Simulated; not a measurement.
# Eu4Se4, r2SCAN: a self-consistent calculation at fixed positions

Program: an electronic-structure code (development build), plane waves with its own PAW datasets. The cell is a slab in vacuum. It was generated, and needn't be a real material.

## Input

Lengths are in Å, energies in eV and positions fractional. Keys for the starting density, mixing and convergence are left out.

```yaml
crystal:
  lattice:
    - [4.418583, 0.0, 0.0]
    - [2.363956, 3.876725, 0.0]
    - [0.0, 0.0, 25.761377]
  atoms:
    - { symbol: Eu, position: [0.269079, 0.218555, 0.104371], spin: 7.0 }
    - { symbol: Eu, position: [0.604446, 0.522049, 0.267601], spin: 7.0 }
    - { symbol: Eu, position: [0.843276, 0.848984, 0.389294], spin: 7.0 }
    - { symbol: Eu, position: [0.239381, 0.148048, 0.531182], spin: 7.0 }
    - { symbol: Se, position: [0.632873, 0.546815, 0.018455] }
    - { symbol: Se, position: [0.879932, 0.914588, 0.17771] }
    - { symbol: Se, position: [0.210062, 0.255283, 0.324302] }
    - { symbol: Se, position: [0.632566, 0.454523, 0.455422] }
kpoints:
  mp_grid: { grid: [5, 5, 1], shift: [0.5, 0.5, 0.0] }
magnetization:
  spin_polarized: true
scf:
  occupations: { method: fermi_dirac, width: 0.0263 }
hamiltonian:
  pseudopotentials: { kind: paw }
  xc: r2scan
basis:
  ecutwfc: 500
```

## Result

- Free energy: -57046.1880 eV per cell, -7130.7735 eV per atom (its zero depends on the PAW datasets)
- Energy extrapolated to zero smearing: -57046.1851 eV per cell
- Valence electrons: 132
- k-points at the start of the run: 13
- Spin: collinear
- Total spin moment of the cell: about 28.0 μB

Electrons near each atom are the smooth valence density's integral over a sphere (radii in Å: Eu 1.40, Se 1.40). The spheres may overlap, only waves up to 11 Å⁻¹ are summed, and the values aren't ionic charges. The spin moments are the program's own, from other spheres that don't overlap.

| Atom | Electrons | Spin moment, μB |
|---|---|---|
| Eu 1 | 14.63 | 6.70 |
| Eu 2 | 14.81 | 6.78 |
| Eu 3 | 14.83 | 6.82 |
| Eu 4 | 14.76 | 7.03 |
| Se 5 | 14.72 | -0.69 |
| Se 6 | 15.02 | -0.08 |
| Se 7 | 15.25 | -0.07 |
| Se 8 | 15.11 | -0.04 |

Long-wave Fourier components of the smooth valence density, as its integral over the cell times exp(-iG·r), in electrons:

| h k l | d, Å | Re | Im |
|---|---|---|---|
| 0 0 1 | 25.761 | -17.5 | -69.2 |
| 0 0 2 | 12.881 | 15.9 | 2.72 |
| 0 0 3 | 8.587 | -1.99 | -15.3 |
| 0 0 4 | 6.440 | 8.94 | -11.5 |
| 0 0 5 | 5.152 | -5.31 | 3.37 |
| 0 0 6 | 4.294 | 13.1 | -2.07 |
| 1 1 0 | 3.904 | -9.22 | -14.4 |
| 0 1 0 | 3.877 | -9.20 | -15.7 |
| 1 1 1 | 3.860 | 8.77 | 4.93 |
| 1 1 -1 | 3.860 | -1.06 | -3.42 |
| 0 1 1 | 3.834 | -7.80 | 10.6 |
| 0 1 -1 | 3.834 | -0.75 | 5.62 |
| 1 0 0 | 3.772 | -7.77 | 8.79 |
| 1 1 2 | 3.736 | -0.22 | -15.3 |

This state isn't known to be the ground state.
